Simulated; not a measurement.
# Na2Cd8As6, a composed functional: a self-consistent calculation at fixed positions

Program: an electronic-structure code (development build), plane waves with its own PAW datasets. The cell is a slab in vacuum. It was generated, and needn't be a real material.

## Input

Lengths are in Å, energies in eV and positions fractional. Keys for the starting density, mixing and convergence are left out.

```yaml
crystal:
  lattice:
    - [4.400565, 0.0, 0.0]
    - [2.263527, 3.856551, 0.0]
    - [0.0, 0.0, 37.25338777]
  atoms:
    - { symbol: Na, position: [0.3792, 0.408605, 0.30844913] }
    - { symbol: Na, position: [0.036955, 0.931045, 0.59264489] }
    - { symbol: Cd, position: [0.13069, 0.106005, 0.22816717] }
    - { symbol: Cd, position: [0.63186, 0.658989, 0.53063613] }
    - { symbol: Cd, position: [0.800256, 0.632105, 0.36300247] }
    - { symbol: Cd, position: [0.376314, 0.268647, 0.65451598] }
    - { symbol: Cd, position: [0.991445, 0.028824, 0.42059969] }
    - { symbol: Cd, position: [0.657674, 0.550527, 0.70745864] }
    - { symbol: Cd, position: [0.37664, 0.316154, 0.46934562] }
    - { symbol: Cd, position: [0.956372, 0.909179, 0.77183283] }
    - { symbol: As, position: [0.008659, 0.987118, 0.34532727] }
    - { symbol: As, position: [0.638155, 0.647918, 0.64618472] }
    - { symbol: As, position: [0.725804, 0.725225, 0.23945936] }
    - { symbol: As, position: [0.380115, 0.308168, 0.54699923] }
    - { symbol: As, position: [0.673627, 0.623591, 0.45517461] }
    - { symbol: As, position: [0.303452, 0.296725, 0.74104326] }
kpoints:
  mp_grid: { grid: [5, 5, 1], shift: [0.0, 0.5, 0.0] }
magnetization:
  spin_polarized: false
scf:
  occupations: { method: fermi_dirac }
  lower_state_search: "off"
hamiltonian:
  pseudopotentials: { kind: paw }
  xc: { exchange: r2scan, correlation: pbe }
efield:
  axis: 3
  dipole_correction: true
  amplitude: -0.216
basis:
  ecutwfc: 500
```

## Result

- Free energy: -98304.1022 eV per cell, -6144.0064 eV per atom (its zero depends on the PAW datasets)
- Energy extrapolated to zero smearing: -98304.0264 eV per cell
- Valence electrons: 268
- k-points at the start of the run: 13
- Spin: not polarised

Electrons near each atom are the smooth valence density's integral over a sphere (radii in Å: Na 1.40, Cd 1.40, As 1.40). The spheres may overlap, only waves up to 11 Å⁻¹ are summed, and the values aren't ionic charges.

| Atom | Electrons |
|---|---|
| Na 1 | 8.29 |
| Na 2 | 8.23 |
| Cd 3 | 18.84 |
| Cd 4 | 18.82 |
| Cd 5 | 18.85 |
| Cd 6 | 18.85 |
| Cd 7 | 18.69 |
| Cd 8 | 18.89 |
| Cd 9 | 18.84 |
| Cd 10 | 18.62 |
| As 11 | 14.30 |
| As 12 | 14.45 |
| As 13 | 14.15 |
| As 14 | 14.22 |
| As 15 | 14.32 |
| As 16 | 14.11 |

Long-wave Fourier components of the smooth valence density, as its integral over the cell times exp(-iG·r), in electrons:

| h k l | d, Å | Re | Im |
|---|---|---|---|
| 0 0 1 | 37.253 | -137 | 7.35 |
| 0 0 2 | 18.627 | -34.8 | 0.94 |
| 0 0 3 | 12.418 | 17.5 | -23.6 |
| 0 0 4 | 9.313 | 40.5 | 30.5 |
| 0 0 5 | 7.451 | 0.59 | -3.69 |
| 0 0 6 | 6.209 | -13.7 | -20.3 |
| 0 0 7 | 5.322 | -39.9 | 5.66 |
| 0 0 8 | 4.657 | 15.9 | 14.5 |
| 0 0 9 | 4.139 | 71.8 | 1.72 |
| 0 1 0 | 3.857 | -13.8 | 2.89 |
| 1 1 0 | 3.849 | -12.5 | -14.9 |
| 0 1 1 | 3.836 | 31.0 | -20.9 |
| 0 1 -1 | 3.836 | 13.9 | 20.8 |
| 1 1 1 | 3.829 | -17.5 | 6.05 |

This state isn't known to be the ground state.
